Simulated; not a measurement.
# EuPd, PBE: a self-consistent calculation at fixed positions

Program: an electronic-structure code (development build), plane waves with its own PAW datasets. The cell is a crystal's, with a point defect. It was generated, and needn't be a real material.

## Input

Lengths are in Å, energies in eV and positions fractional. Keys for the starting density, mixing and convergence are left out.

```yaml
crystal:
  lattice:
    - [3.66589, -0.037516, -0.000835]
    - [-0.037516, 3.654343, 0.002099]
    - [-0.000835, 0.002099, 3.79062]
  atoms:
    - { symbol: Eu, position: [0.992921, 0.969796, 0.003011] }
    - { symbol: Pd, position: [0.573287, 0.513627, 0.506489] }
kpoints:
  mp_grid: { grid: [5, 5, 5], shift: [0.0, 0.5, 0.5] }
magnetization:
  spin_polarized: false
scf:
  occupations: { method: fermi_dirac }
  lower_state_search: "off"
hamiltonian:
  pseudopotentials: { kind: paw }
  xc: pbe
basis:
  ecutwfc: 420
```

## Result

- Free energy: -15733.9891 eV per cell, -7866.9945 eV per atom (its zero depends on the PAW datasets)
- Energy extrapolated to zero smearing: -15733.5418 eV per cell
- Valence electrons: 35
- k-points at the start of the run: 63
- Spin: not polarised

Electrons near each atom are the smooth valence density's integral over a sphere (radii in Å: Eu 1.40, Pd 1.40). The spheres may overlap, only waves up to 11 Å⁻¹ are summed, and the values aren't ionic charges.

| Atom | Electrons |
|---|---|
| Eu 1 | 14.73 |
| Pd 2 | 17.18 |

Long-wave Fourier components of the smooth valence density, as its integral over the cell times exp(-iG·r), in electrons:

| h k l | d, Å | Re | Im |
|---|---|---|---|
| 0 0 1 | 3.791 | -2.16 | 0.34 |
| 1 0 0 | 3.665 | -0.77 | 6.49 |
| 0 1 0 | 3.654 | -2.31 | 3.28 |
| 1 0 -1 | 2.635 | 17.9 | -3.70 |
| 1 0 1 | 2.634 | 17.6 | -4.78 |
| 0 1 1 | 2.632 | 18.6 | 0.13 |
| 0 1 -1 | 2.629 | 18.6 | 1.28 |
| 1 -1 0 | 2.615 | 17.9 | -4.99 |
| 1 1 0 | 2.562 | 16.6 | -3.34 |
| 1 -1 -1 | 2.153 | -1.08 | 1.83 |
| 1 -1 1 | 2.151 | -0.87 | 2.20 |
| 1 1 1 | 2.123 | -0.25 | 5.83 |
| 1 1 -1 | 2.122 | -0.65 | 5.51 |
| 0 0 2 | 1.895 | 12.1 | -0.76 |

This state isn't known to be the ground state.
